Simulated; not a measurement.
# RuO2, HSE06: a self-consistent calculation at fixed positions

Program: an electronic-structure code (development build), plane waves with its own PAW datasets. The cell is a known structure type with other elements put in, at an estimated volume. It was generated, and needn't be a real material.

## Input

Lengths are in Å, energies in eV and positions fractional. Keys for the starting density, mixing and convergence are left out.

```yaml
crystal:
  lattice:
    - [0.0, 2.339602, 2.339602]
    - [2.339602, 0.0, 2.339602]
    - [2.339602, 2.339602, 0.0]
  atoms:
    - { symbol: Ru, position: [0.0, 0.0, 0.0], spin: 2.0 }
    - { symbol: O, position: [0.25, 0.25, 0.25] }
    - { symbol: O, position: [0.75, 0.75, 0.75] }
kpoints:
  mp_grid: { grid: [4, 4, 4], shift: [0, 0, 0] }
magnetization:
  spin_polarized: true
scf:
  occupations: { method: fermi_dirac }
hamiltonian:
  pseudopotentials: { kind: paw }
  xc: hse06
basis:
  ecutwfc: 420
```

## Result

The hybrid ran on the mesh above. Its free energy and density were then corrected to a 7×7×7 mesh, by adding the change that a PBE run showed between the two meshes.

- Free energy: -7012.4665 eV per cell, -2337.4888 eV per atom (its zero depends on the PAW datasets)
- Valence electrons: 28
- k-points at the start of the run: 8
- Spin: collinear, with every site's spin moment under 0.01 μB

Electrons near each atom are the smooth valence density's integral over a sphere (radii in Å: Ru 1.40, O 0.95). The spheres may overlap, only waves up to 11 Å⁻¹ are summed, and the values aren't ionic charges.

| Atom | Electrons |
|---|---|
| Ru 1 | 15.91 |
| O 2 | 5.85 |
| O 3 | 5.85 |

Long-wave Fourier components of the smooth valence density, as the integral over the cell of the density times exp(-iG·r), in electrons:

| h k l | d, Å | Re | Im |
|---|---|---|---|
| 0 0 1 | 2.701 | 8.59 | 0.00 |
| 0 1 0 | 2.701 | 8.59 | 0.00 |
| 1 0 0 | 2.701 | 8.59 | 0.00 |
| 1 1 1 | 2.701 | 8.59 | 0.00 |
| 0 1 -1 | 1.654 | 8.39 | 0.00 |
| 1 0 -1 | 1.654 | 8.39 | 0.00 |
| 1 1 2 | 1.654 | 8.39 | 0.00 |
| 1 2 1 | 1.654 | 8.39 | 0.00 |
| 1 -1 0 | 1.654 | 8.39 | 0.00 |
| 2 1 1 | 1.654 | 8.39 | 0.00 |
| 0 1 2 | 1.411 | 2.60 | 0.00 |
| 0 2 1 | 1.411 | 2.60 | 0.00 |
| 1 0 2 | 1.411 | 2.60 | 0.00 |
| 1 1 -1 | 1.411 | 2.60 | 0.00 |

This state isn't known to be the ground state.
